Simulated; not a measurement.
# AgNCu3, PBE: a self-consistent calculation at fixed positions

Program: an electronic-structure code (development build), plane waves with its own PAW datasets. The cell is a known structure type with other elements put in, then strained and with its atoms displaced. It was generated, and needn't be a real material.

## Input

Lengths are in Å, energies in eV and positions fractional. Keys for the starting density, mixing and convergence are left out.

```yaml
crystal:
  lattice:
    - [3.906152, 0.024035, 0.001598]
    - [0.024035, 3.915648, -0.021482]
    - [0.001598, -0.021482, 3.930782]
  atoms:
    - { symbol: Ag, position: [0.995906, 0.005778, 0.998686] }
    - { symbol: "N", position: [0.498891, 0.493454, 0.507714] }
    - { symbol: Cu, position: [0.997664, 0.501898, 0.506116] }
    - { symbol: Cu, position: [0.49532, 0.997351, 0.491862] }
    - { symbol: Cu, position: [0.505422, 0.496538, 0.997316] }
kpoints:
  mp_grid: { grid: [5, 5, 5], shift: [0.5, 0.5, 0.0] }
magnetization:
  spin_polarized: false
scf:
  occupations: { method: fermi_dirac }
  lower_state_search: "off"
hamiltonian:
  pseudopotentials: { kind: paw }
  xc: pbe
basis:
  ecutwfc: 420
```

## Result

- Free energy: -27848.7199 eV per cell, -5569.7440 eV per atom (its zero depends on the PAW datasets)
- Energy extrapolated to zero smearing: -27848.6895 eV per cell
- Valence electrons: 81
- k-points at the start of the run: 63
- Spin: not polarised

Electrons near each atom are the smooth valence density's integral over a sphere (radii in Å: Ag 1.40, N 1.02, Cu 1.40). The spheres may overlap, only waves up to 11 Å⁻¹ are summed, and the values aren't ionic charges.

| Atom | Electrons |
|---|---|
| Ag 1 | 18.13 |
| N 2 | 4.96 |
| Cu 3 | 18.94 |
| Cu 4 | 18.92 |
| Cu 5 | 18.92 |

Long-wave Fourier components of the smooth valence density, as its integral over the cell times exp(-iG·r), in electrons:

| h k l | d, Å | Re | Im |
|---|---|---|---|
| 0 0 1 | 3.931 | -5.16 | 0.38 |
| 0 1 0 | 3.915 | -5.21 | -0.59 |
| 1 0 0 | 3.906 | -5.20 | 0.67 |
| 0 1 -1 | 2.789 | 0.99 | 0.55 |
| 1 1 0 | 2.782 | 1.00 | -0.83 |
| 1 0 1 | 2.772 | 0.92 | 1.98 |
| 1 0 -1 | 2.769 | 1.00 | 0.05 |
| 0 1 1 | 2.759 | 0.96 | -2.55 |
| 1 -1 0 | 2.748 | 0.88 | -0.71 |
| 1 1 -1 | 2.279 | 44.8 | -0.35 |
| 1 1 1 | 2.263 | 44.5 | 0.80 |
| 1 -1 1 | 2.261 | 44.4 | 1.06 |
| 1 -1 -1 | 2.244 | 44.2 | -0.09 |
| 0 0 2 | 1.965 | 43.7 | 0.61 |

This state isn't known to be the ground state.
